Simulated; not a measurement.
# Os2Si2La, PBE with spin-orbit coupling: a self-consistent calculation at fixed positions

Program: an electronic-structure code (development build), plane waves with its own PAW datasets. The cell is strained, with displaced atoms. It was generated, and needn't be a real material.

## Input

Lengths are in Å, energies in eV and positions fractional. Keys for the starting density, mixing and convergence are left out.

```yaml
crystal:
  lattice:
    - [0.009144, 4.203211, 0.040735]
    - [4.178097, 0.009144, 0.063879]
    - [2.017101, 2.057383, -5.112092]
  atoms:
    - { symbol: Os, position: [0.716015, 0.233013, 0.490933], spin: 2, spin_axis: [0.34374, 0.3506, -0.87116] }
    - { symbol: Os, position: [0.245681, 0.756337, 0.485737], spin: 2, spin_axis: [0.34374, 0.3506, -0.87116] }
    - { symbol: Si, position: [0.376087, 0.37322, 0.252077] }
    - { symbol: Si, position: [0.624121, 0.631632, 0.738071] }
    - { symbol: La, position: [0.006543, 0.00486, 0.992366] }
kpoints:
  mp_grid: { grid: [5, 5, 4], shift: [0.0, 0.5, 0.5] }
magnetization:
  noncollinear: true
  spin_orbit: true
scf:
  occupations: { method: fermi_dirac }
hamiltonian:
  pseudopotentials: { kind: paw_fr }
  xc: pbe
basis:
  ecutwfc: 420
```

## Result

- Free energy: -30357.7518 eV per cell, -6071.5504 eV per atom (its zero depends on the PAW datasets)
- Energy extrapolated to zero smearing: -30357.6992 eV per cell
- Valence electrons: 51
- k-points at the start of the run: 100
- Spin: spinor wavefunctions, with every site's spin moment under 0.01 μB

Electrons near each atom are the smooth valence density's integral over a sphere (radii in Å: Os 1.40, Si 1.40, La 1.40). The spheres may overlap, only waves up to 11 Å⁻¹ are summed, and the values aren't ionic charges.

| Atom | Electrons |
|---|---|
| Os 1 | 15.04 |
| Os 2 | 15.01 |
| Si 3 | 4.02 |
| Si 4 | 3.85 |
| La 5 | 8.25 |

Long-wave Fourier components of the smooth valence density, as its integral over the cell times exp(-iG·r), in electrons:

| h k l | d, Å | Re | Im |
|---|---|---|---|
| 0 0 1 | 5.162 | -18.9 | -1.58 |
| 1 0 0 | 3.919 | 1.02 | -0.51 |
| 0 1 0 | 3.913 | 4.90 | -0.09 |
| 1 0 1 | 3.867 | 4.98 | 0.29 |
| 0 1 1 | 3.832 | 1.89 | -0.07 |
| 1 1 1 | 2.968 | -11.3 | -4.13 |
| 1 -1 0 | 2.957 | -11.9 | -1.59 |
| 0 1 -1 | 2.696 | 2.98 | -0.25 |
| 1 0 -1 | 2.688 | 6.13 | -0.25 |
| 1 0 2 | 2.638 | 3.27 | -0.03 |
| 0 1 2 | 2.618 | 4.71 | 0.35 |
| 1 1 0 | 2.613 | 18.1 | 2.16 |
| 0 0 2 | 2.581 | 16.5 | 2.42 |
| 1 -1 1 | 2.574 | 17.7 | 2.53 |

This state isn't known to be the ground state.
